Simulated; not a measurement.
# Ti2C2N6, a composed functional +U: a self-consistent calculation at fixed positions

Program: an electronic-structure code (development build), plane waves with its own PAW datasets. The cell is a known structure type with other elements put in, at an estimated volume. It was generated, and needn't be a real material.

## Input

Lengths are in Å, energies in eV and positions fractional. Keys for the starting density, mixing and convergence are left out.

```yaml
crystal:
  lattice:
    - [4.65653805, 0.0, 0.0]
    - [-2.32826952, 4.03268655, 0.0]
    - [-2.32826952, 1.34422918, 4.56482978]
  atoms:
    - { symbol: Ti, position: [0.0, 0.0, 0.0] }
    - { symbol: Ti, position: [0.5, 0.5, 0.5] }
    - { symbol: C, position: [0.25, 0.75, 0.75] }
    - { symbol: C, position: [0.75, 0.25, 0.25] }
    - { symbol: "N", position: [0.5311, 0.75, 0.75] }
    - { symbol: "N", position: [0.25, 0.0311, 0.75] }
    - { symbol: "N", position: [0.9689, 0.4689, 0.75] }
    - { symbol: "N", position: [0.4689, 0.25, 0.25] }
    - { symbol: "N", position: [0.75, 0.9689, 0.25] }
    - { symbol: "N", position: [0.0311, 0.5311, 0.25] }
kpoints:
  mp_grid: { grid: [5, 5, 4], shift: [0.5, 0.5, 0.0] }
magnetization:
  spin_polarized: false
scf:
  occupations: { method: cold, width: 0.12 }
  lower_state_search: "off"
hamiltonian:
  pseudopotentials: { kind: paw }
  xc:
    exchange: { pbe: { weight: 1.0, kappa: 0.762, mu: 0.2076 } }
    correlation: pbe
  hubbard:
    projectors: all-electron-ortho-atomic
    sites: [{ species: Ti, l: d, u_eff: 1.56 }]
basis:
  ecutwfc: 420
```

## Result

- Free energy: -7788.9896 eV per cell, -778.8990 eV per atom (its zero depends on the PAW datasets)
- Energy extrapolated to zero smearing: -7788.9922 eV per cell
- Valence electrons: 62
- k-points at the start of the run: 33
- Spin: not polarised

Electrons near each atom are the smooth valence density's integral over a sphere (radii in Å: Ti 1.40, C 1.06, N 1.02). The spheres may overlap, only waves up to 11 Å⁻¹ are summed, and the values aren't ionic charges.

| Atom | Electrons |
|---|---|
| Ti 1 | 11.62 |
| Ti 2 | 11.62 |
| C 3 | 5.62 |
| C 4 | 5.62 |
| N 5 | 5.31 |
| N 6 | 5.31 |
| N 7 | 5.31 |
| N 8 | 5.31 |
| N 9 | 5.31 |
| N 10 | 5.31 |

Eigenvalues of the Hubbard occupation matrices (for one spin):

- Ti 1 3d: 0.12 0.12 0.20 0.35 0.35
- Ti 2 3d: 0.12 0.12 0.20 0.35 0.35

Long-wave Fourier components of the smooth valence density, as its integral over the cell times exp(-iG·r), in electrons:

| h k l | d, Å | Re | Im |
|---|---|---|---|
| 0 1 1 | 3.475 | 6.46 | 0.00 |
| 1 0 -1 | 3.475 | 6.46 | 0.00 |
| 1 -1 0 | 3.475 | 6.46 | 0.00 |
| 0 1 -1 | 2.610 | 20.0 | 0.00 |
| 1 -1 -2 | 2.610 | 20.0 | 0.00 |
| 1 0 1 | 2.610 | 20.0 | 0.00 |
| 1 1 0 | 2.328 | 7.53 | 0.00 |
| 1 -2 -1 | 2.328 | 7.52 | 0.00 |
| 2 -1 -1 | 2.328 | 7.52 | 0.00 |
| 0 0 2 | 2.282 | -7.43 | 0.00 |
| 1 -2 -2 | 2.074 | -10.7 | 0.00 |
| 2 -1 -2 | 2.074 | 10.7 | 0.00 |
| 1 1 1 | 2.074 | 10.7 | 0.00 |
| 1 1 -1 | 2.074 | -10.7 | 0.00 |

This state isn't known to be the ground state.
